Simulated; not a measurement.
# C2Y, a composed functional: a self-consistent calculation at fixed positions

Program: an electronic-structure code (development build), plane waves with its own PAW datasets. The cell is a known structure type with other elements put in, at an estimated volume. It was generated, and needn't be a real material.

## Input

Lengths are in Å, energies in eV and positions fractional. Keys for the starting density, mixing and convergence are left out.

```yaml
crystal:
  lattice:
    - [3.62133, 0.0, 0.0]
    - [-1.810665, 3.136164, 0.0]
    - [0.0, 0.0, 3.530303]
  atoms:
    - { symbol: C, position: [0.3333, 0.6667, 0.5] }
    - { symbol: C, position: [0.6666, 0.3333, 0.5] }
    - { symbol: "Y", position: [0.0, 0.0, 0.0] }
kpoints:
  mp_grid: { grid: [4, 4, 3], shift: [0, 0, 0] }
magnetization:
  spin_polarized: false
scf:
  occupations: { method: fermi_dirac }
hamiltonian:
  pseudopotentials: { kind: paw }
  xc: { exchange: pbesol, correlation: pbesol, exx: { coeff: 0.365 } }
basis:
  ecutwfc: 420
```

## Result

The hybrid ran on the mesh above. Its free energy and density were then corrected to a 6×6×5 mesh, by adding the change that a PBEsol run showed between the two meshes.

- Free energy: -4314.1709 eV per cell, -1438.0570 eV per atom (its zero depends on the PAW datasets)
- Valence electrons: 19
- k-points at the start of the run: 14
- Spin: not polarised

Electrons near each atom are the smooth valence density's integral over a sphere (radii in Å: C 1.06, Y 1.40). The spheres may overlap, only waves up to 11 Å⁻¹ are summed, and the values aren't ionic charges.

| Atom | Electrons |
|---|---|
| C 1 | 3.40 |
| C 2 | 3.40 |
| Y 3 | 8.83 |

Long-wave Fourier components of the smooth valence density, as its integral over the cell times exp(-iG·r), in electrons:

| h k l | d, Å | Re | Im |
|---|---|---|---|
| 0 0 1 | 3.530 | 0.97 | 0.00 |
| 0 1 0 | 3.136 | 3.03 | 0.00 |
| 1 0 0 | 3.136 | 3.01 | 0.00 |
| 1 -1 0 | 3.136 | 3.01 | 0.00 |
| 0 1 1 | 2.345 | 5.27 | 0.00 |
| 0 1 -1 | 2.345 | 5.27 | 0.00 |
| 1 0 1 | 2.345 | 5.27 | 0.00 |
| 1 0 -1 | 2.345 | 5.27 | 0.00 |
| 1 -1 1 | 2.345 | 5.27 | 0.00 |
| 1 -1 -1 | 2.345 | 5.27 | 0.00 |
| 1 1 0 | 1.811 | 4.03 | 0.00 |
| 1 -2 0 | 1.811 | 4.03 | 0.00 |
| 2 -1 0 | 1.811 | 3.98 | 0.00 |
| 0 0 2 | 1.765 | 3.17 | 0.00 |

This state isn't known to be the ground state.
